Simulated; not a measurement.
# Li4Er4O8, PBE: a self-consistent calculation at fixed positions

Program: an electronic-structure code (development build), plane waves with its own PAW datasets. The cell is a slab in vacuum. It was generated, and needn't be a real material.

## Input

Lengths are in Å, energies in eV and positions fractional. Keys for the starting density, mixing and convergence are left out.

```yaml
crystal:
  lattice:
    - [4.379684, 0.0, 0.0]
    - [-1.954291, 5.794715, 0.0]
    - [0.0, 0.0, 18.769707]
  atoms:
    - { symbol: Li, position: [0.331988, 0.686605, 0.192984] }
    - { symbol: Li, position: [0.105574, 0.346282, 0.418202] }
    - { symbol: Li, position: [0.226067, 0.454647, 0.026896] }
    - { symbol: Li, position: [0.006773, 0.113133, 0.254029] }
    - { symbol: Er, position: [0.931229, 0.871914, 0.083654] }
    - { symbol: Er, position: [0.711308, 0.517579, 0.310092] }
    - { symbol: Er, position: [0.611861, 0.286273, 0.138748] }
    - { symbol: Er, position: [0.386969, 0.913256, 0.368759] }
    - { symbol: O, position: [0.7452, 0.49104, 0.038211] }
    - { symbol: O, position: [0.536123, 0.142417, 0.257038] }
    - { symbol: O, position: [0.429566, 0.908978, 0.090622] }
    - { symbol: O, position: [0.228391, 0.557699, 0.315738] }
    - { symbol: O, position: [0.795707, 0.643874, 0.187682] }
    - { symbol: O, position: [0.597989, 0.294081, 0.4151] }
    - { symbol: O, position: [0.122119, 0.247157, 0.135188] }
    - { symbol: O, position: [0.892901, 0.897008, 0.360248] }
kpoints:
  mp_grid: { grid: [4, 3, 1], shift: [0.5, 0.5, 0.0] }
magnetization:
  spin_polarized: false
scf:
  occupations: { method: fermi_dirac }
  lower_state_search: "off"
hamiltonian:
  pseudopotentials: { kind: paw }
  xc: pbe
basis:
  ecutwfc: 420
```

## Result

- Free energy: -53720.4359 eV per cell, -3357.5272 eV per atom (its zero depends on the PAW datasets)
- Energy extrapolated to zero smearing: -53719.3619 eV per cell
- Valence electrons: 148
- k-points at the start of the run: 6
- Spin: not polarised

Electrons near each atom are the smooth valence density's integral over a sphere (radii in Å: Li 1.40, Er 1.40, O 0.95). The spheres may overlap, only waves up to 11 Å⁻¹ are summed, and the values aren't ionic charges.

| Atom | Electrons |
|---|---|
| Li 1 | 2.70 |
| Li 2 | 2.61 |
| Li 3 | 2.56 |
| Li 4 | 2.70 |
| Er 5 | 20.09 |
| Er 6 | 20.09 |
| Er 7 | 20.21 |
| Er 8 | 20.08 |
| O 9 | 5.57 |
| O 10 | 5.59 |
| O 11 | 5.65 |
| O 12 | 5.67 |
| O 13 | 5.62 |
| O 14 | 5.54 |
| O 15 | 5.66 |
| O 16 | 5.64 |

Long-wave Fourier components of the smooth valence density, as its integral over the cell times exp(-iG·r), in electrons:

| h k l | d, Å | Re | Im |
|---|---|---|---|
| 0 0 1 | 18.770 | 16.7 | -105 |
| 0 0 2 | 9.385 | -16.2 | -6.10 |
| 0 0 3 | 6.257 | 21.0 | -44.6 |
| 0 1 0 | 5.795 | 0.21 | 2.02 |
| 0 1 1 | 5.537 | 0.57 | -0.34 |
| 0 1 -1 | 5.537 | 0.66 | -6.23 |
| 0 1 2 | 4.931 | -0.51 | 0.61 |
| 0 1 -2 | 4.931 | 26.4 | 7.30 |
| 0 0 4 | 4.692 | -48.3 | -33.3 |
| 0 1 3 | 4.251 | 1.13 | 0.69 |
| 0 1 -3 | 4.251 | -8.96 | 49.0 |
| 1 0 0 | 4.150 | -16.0 | 25.5 |
| 1 0 1 | 4.052 | 32.4 | 28.4 |
| 1 0 -1 | 4.052 | -5.31 | -2.23 |

This state isn't known to be the ground state.
